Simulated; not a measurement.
# Al2O6, r2SCAN: a self-consistent calculation at fixed positions

Program: an electronic-structure code (development build), plane waves with its own PAW datasets. The cell is a known structure type with other elements put in, then strained and with its atoms displaced. It was generated, and needn't be a real material.

## Input

Lengths are in Å, energies in eV and positions fractional. Keys for the starting density, mixing and convergence are left out.

```yaml
crystal:
  lattice:
    - [4.589097, -0.02365, 0.002019]
    - [-2.31503, 4.012859, 0.000106]
    - [-2.299677, 1.346584, 3.809777]
  atoms:
    - { symbol: Al, position: [0.985025, 0.010406, 0.007837] }
    - { symbol: Al, position: [0.519165, 0.489882, 0.539738] }
    - { symbol: O, position: [0.661345, 0.741809, 0.714588] }
    - { symbol: O, position: [0.298123, 0.155277, 0.779239] }
    - { symbol: O, position: [0.807057, 0.337715, 0.71974] }
    - { symbol: O, position: [0.286527, 0.24277, 0.205851] }
    - { symbol: O, position: [0.72765, 0.750976, 0.288238] }
    - { symbol: O, position: [0.179378, 0.637224, 0.27066] }
kpoints:
  mp_grid: { grid: [5, 5, 5], shift: [0.5, 0.0, 0.0] }
magnetization:
  spin_polarized: false
scf:
  occupations: { method: fermi_dirac }
  lower_state_search: "off"
hamiltonian:
  pseudopotentials: { kind: paw }
  xc: r2scan
basis:
  ecutwfc: 500
```

## Result

- Free energy: -4474.8341 eV per cell, -559.3543 eV per atom (its zero depends on the PAW datasets)
- Energy extrapolated to zero smearing: -4474.6976 eV per cell
- Valence electrons: 42
- k-points at the start of the run: 63
- Spin: not polarised

Electrons near each atom are the smooth valence density's integral over a sphere (radii in Å: Al 1.40, O 0.95). The spheres may overlap, only waves up to 11 Å⁻¹ are summed, and the values aren't ionic charges.

| Atom | Electrons |
|---|---|
| Al 1 | 6.53 |
| Al 2 | 10.41 |
| O 3 | 5.77 |
| O 4 | 5.66 |
| O 5 | 5.82 |
| O 6 | 5.73 |
| O 7 | 5.74 |
| O 8 | 5.57 |

Long-wave Fourier components of the smooth valence density, as its integral over the cell times exp(-iG·r), in electrons:

| h k l | d, Å | Re | Im |
|---|---|---|---|
| 0 0 1 | 3.810 | -1.65 | 0.38 |
| 0 1 0 | 3.776 | -3.12 | 0.20 |
| 1 -1 -1 | 3.774 | -1.88 | 0.53 |
| 1 0 0 | 3.746 | -2.15 | -0.03 |
| 0 1 1 | 3.279 | 9.46 | -1.41 |
| 1 -1 0 | 3.277 | 8.47 | -1.69 |
| 1 0 -1 | 3.255 | 8.86 | -1.67 |
| 0 1 -1 | 2.325 | -3.81 | -4.90 |
| 1 -1 -2 | 2.325 | -4.67 | 1.65 |
| 1 0 1 | 2.319 | -6.09 | -5.39 |
| 1 -2 -1 | 2.316 | -7.36 | 0.03 |
| 1 1 0 | 2.296 | -9.39 | -2.64 |
| 2 -1 -1 | 2.295 | -6.45 | 1.56 |
| 0 1 2 | 1.986 | -0.62 | 0.36 |

This state isn't known to be the ground state.
